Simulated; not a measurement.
# H8Hf4, a composed functional: a self-consistent calculation at fixed positions

Program: an electronic-structure code (development build), plane waves with its own PAW datasets. The cell is strained, with displaced atoms. It was generated, and needn't be a real material.

## Input

Lengths are in Å, energies in eV and positions fractional. Keys for the starting density, mixing and convergence are left out.

```yaml
crystal:
  lattice:
    - [-1.764044, 5.28929, 2.213432]
    - [5.284131, -1.76396, 2.209119]
    - [1.761054, 1.760971, -2.21073]
  atoms:
    - { symbol: H, position: [0.37234, 0.135703, 0.001199] }
    - { symbol: H, position: [0.371227, 0.627107, 0.490403] }
    - { symbol: H, position: [0.857889, 0.117901, 0.52028] }
    - { symbol: H, position: [0.875131, 0.619514, 0.968393] }
    - { symbol: H, position: [0.121527, 0.362431, 0.984285] }
    - { symbol: H, position: [0.138409, 0.888646, 0.481721] }
    - { symbol: H, position: [0.629384, 0.378075, 0.500194] }
    - { symbol: H, position: [0.622262, 0.867641, 0.010993] }
    - { symbol: Hf, position: [0.983432, 0.996963, 0.01219] }
    - { symbol: Hf, position: [0.006611, 0.508917, 0.496842] }
    - { symbol: Hf, position: [0.506693, 0.013151, 0.489946] }
    - { symbol: Hf, position: [0.496162, 0.504259, 0.973379] }
kpoints:
  mp_grid: { grid: [3, 3, 5], shift: [0.0, 0.5, 0.5] }
magnetization:
  spin_polarized: false
scf:
  occupations: { method: fermi_dirac }
  lower_state_search: "off"
hamiltonian:
  pseudopotentials: { kind: paw }
  xc:
    exchange: { pbe: { weight: 1.0, kappa: 0.551, mu: 0.2531 } }
    correlation: { pbe: { weight: 1.0, beta: 0.0521 } }
basis:
  ecutwfc: 420
```

## Result

- Free energy: -63186.5809 eV per cell, -5265.5484 eV per atom (its zero depends on the PAW datasets)
- Energy extrapolated to zero smearing: -63186.5318 eV per cell
- Valence electrons: 112
- k-points at the start of the run: 23
- Spin: not polarised

Electrons near each atom are the smooth valence density's integral over a sphere (radii in Å: H 0.66, Hf 1.40). The spheres may overlap, only waves up to 11 Å⁻¹ are summed, and the values aren't ionic charges.

| Atom | Electrons |
|---|---|
| H 1 | 0.72 |
| H 2 | 0.73 |
| H 3 | 0.74 |
| H 4 | 0.73 |
| H 5 | 0.73 |
| H 6 | 0.72 |
| H 7 | 0.73 |
| H 8 | 0.74 |
| Hf 9 | 24.08 |
| Hf 10 | 24.07 |
| Hf 11 | 24.10 |
| Hf 12 | 24.09 |

Long-wave Fourier components of the smooth valence density, as its integral over the cell times exp(-iG·r), in electrons:

| h k l | d, Å | Re | Im |
|---|---|---|---|
| 1 0 0 | 5.515 | -0.20 | 1.84 |
| 0 1 0 | 5.509 | 0.00 | 0.35 |
| 1 -1 0 | 4.986 | -0.07 | 1.78 |
| 1 1 0 | 3.307 | 0.08 | 6.22 |
| 0 0 1 | 3.307 | -0.28 | 0.27 |
| 2 -1 0 | 2.971 | -0.39 | 2.29 |
| 1 -2 0 | 2.969 | 0.23 | -0.97 |
| 1 0 1 | 2.968 | 0.21 | -1.88 |
| 0 1 1 | 2.967 | 0.19 | -3.94 |
| 2 0 0 | 2.757 | 64.6 | 1.44 |
| 1 -1 -1 | 2.756 | 65.2 | 0.31 |
| 1 -1 1 | 2.755 | 65.0 | 5.94 |
| 0 2 0 | 2.755 | 64.9 | -4.79 |
| 1 0 -1 | 2.720 | 0.09 | 4.29 |

This state isn't known to be the ground state.
